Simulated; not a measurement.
# N, PBE: a self-consistent calculation at fixed positions

Program: an electronic-structure code (development build), plane waves with its own PAW datasets. The system is an isolated atom, molecule or cluster in a periodic box.

## Input

Lengths are in Å, energies in eV and positions fractional. Keys for the starting density, mixing and convergence are left out.

```yaml
crystal:
  lattice:
    - [7.67261, 0.0, 0.0]
    - [0.0, 5.465349, 0.0]
    - [0.0, 0.0, 6.60412]
  atoms:
    - { symbol: "N", position: [0.081777, 0.436821, 0.497948] }
kpoints:
  mp_grid: { grid: [1, 1, 1], shift: [0.0, 0.0, 0.0] }
magnetization:
  spin_polarized: false
scf:
  occupations: { method: fermi_dirac }
  lower_state_search: "off"
hamiltonian:
  pseudopotentials: { kind: paw }
  xc: pbe
basis:
  ecutwfc: 420
```

## Result

- Free energy: -376.0036 eV per cell, -376.0036 eV per atom (its zero depends on the PAW datasets)
- Energy extrapolated to zero smearing: -375.7957 eV per cell
- Valence electrons: 5
- k-points at the start of the run: 1
- Spin: not polarised

Electrons near each atom are the smooth valence density's integral over a sphere (radii in Å: N 1.02). The spheres may overlap, only waves up to 11 Å⁻¹ are summed, and the values aren't ionic charges.

| Atom | Electrons |
|---|---|
| N 1 | 3.99 |

Long-wave Fourier components of the smooth valence density, as its integral over the cell times exp(-iG·r), in electrons:

| h k l | d, Å | Re | Im |
|---|---|---|---|
| 1 0 0 | 7.673 | 4.02 | -2.27 |
| 0 0 1 | 6.604 | -4.49 | -0.06 |
| 0 1 0 | 5.465 | -3.96 | -1.66 |
| 1 0 1 | 5.005 | -3.65 | 2.00 |
| 1 0 -1 | 5.005 | -3.60 | 2.09 |
| 1 1 0 | 4.452 | -3.96 | 0.47 |
| 1 -1 0 | 4.452 | -2.44 | 3.15 |
| 0 1 1 | 4.210 | 3.57 | 1.55 |
| 0 1 -1 | 4.210 | 3.61 | 1.46 |
| 2 0 0 | 3.836 | 1.91 | -3.16 |
| 1 1 1 | 3.691 | 3.60 | -0.38 |
| 1 1 -1 | 3.691 | 3.59 | -0.47 |
| 1 -1 1 | 3.691 | 2.26 | -2.83 |
| 1 -1 -1 | 3.691 | 2.18 | -2.89 |

This state isn't known to be the ground state.
